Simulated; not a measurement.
# Cl6Rb2V2, PBE: a self-consistent calculation at fixed positions

Program: an electronic-structure code (development build), plane waves with its own PAW datasets. The cell is a known structure type with other elements put in, at an estimated volume. It was generated, and needn't be a real material.

## Input

Lengths are in Å, energies in eV and positions fractional. Keys for the starting density, mixing and convergence are left out.

```yaml
crystal:
  lattice:
    - [3.606122, 6.245986, 0.0]
    - [-3.606122, 6.245986, 0.0]
    - [0.0, 0.0, 6.016856]
  atoms:
    - { symbol: Cl, position: [0.1571, 0.1571, 0.25] }
    - { symbol: Cl, position: [0.8429, 0.3142, 0.75] }
    - { symbol: Cl, position: [0.6858, 0.1571, 0.25] }
    - { symbol: Cl, position: [0.8429, 0.8429, 0.75] }
    - { symbol: Cl, position: [0.1571, 0.6858, 0.25] }
    - { symbol: Cl, position: [0.3142, 0.8429, 0.75] }
    - { symbol: Rb, position: [0.6667, 0.6666, 0.25] }
    - { symbol: Rb, position: [0.3334, 0.3333, 0.75] }
    - { symbol: V, position: [0.0, 0.0, 0.0] }
    - { symbol: V, position: [0.0, 0.0, 0.5] }
kpoints:
  mp_grid: { grid: [3, 3, 3], shift: [0.0, 0.0, 0.0] }
magnetization:
  spin_polarized: false
scf:
  occupations: { method: methfessel_paxton, width: 0.0158 }
  lower_state_search: "off"
hamiltonian:
  pseudopotentials: { kind: paw }
  xc: pbe
basis:
  ecutwfc: 420
```

## Result

- Free energy: -18849.3273 eV per cell, -1884.9327 eV per atom (its zero depends on the PAW datasets)
- Energy extrapolated to zero smearing: -18849.3277 eV per cell
- Valence electrons: 86
- k-points at the start of the run: 8
- Spin: not polarised

Electrons near each atom are the smooth valence density's integral over a sphere (radii in Å: Cl 1.28, Rb 1.40, V 1.40). The spheres may overlap, only waves up to 11 Å⁻¹ are summed, and the values aren't ionic charges.

| Atom | Electrons |
|---|---|
| Cl 1 | 6.25 |
| Cl 2 | 6.25 |
| Cl 3 | 6.25 |
| Cl 4 | 6.25 |
| Cl 5 | 6.25 |
| Cl 6 | 6.25 |
| Rb 7 | 7.43 |
| Rb 8 | 7.43 |
| V 9 | 12.08 |
| V 10 | 12.08 |

Long-wave Fourier components of the smooth valence density, as its integral over the cell times exp(-iG·r), in electrons:

| h k l | d, Å | Re | Im |
|---|---|---|---|
| 0 1 0 | 6.246 | 24.3 | 0.00 |
| 1 0 0 | 6.246 | 24.3 | 0.00 |
| 1 1 0 | 6.246 | 24.3 | 0.00 |
| 0 1 1 | 4.333 | 2.59 | 0.00 |
| 0 1 -1 | 4.333 | -2.59 | 0.00 |
| 1 0 1 | 4.333 | 2.59 | 0.00 |
| 1 0 -1 | 4.333 | -2.59 | 0.00 |
| 1 1 1 | 4.333 | -2.59 | 0.00 |
| 1 1 -1 | 4.333 | 2.59 | 0.00 |
| 1 -1 0 | 3.606 | 20.3 | -0.01 |
| 1 2 0 | 3.606 | 20.3 | 0.00 |
| 2 1 0 | 3.606 | 20.3 | 0.00 |
| 0 2 0 | 3.123 | 1.81 | 0.00 |
| 2 0 0 | 3.123 | 1.81 | 0.00 |

This state isn't known to be the ground state.
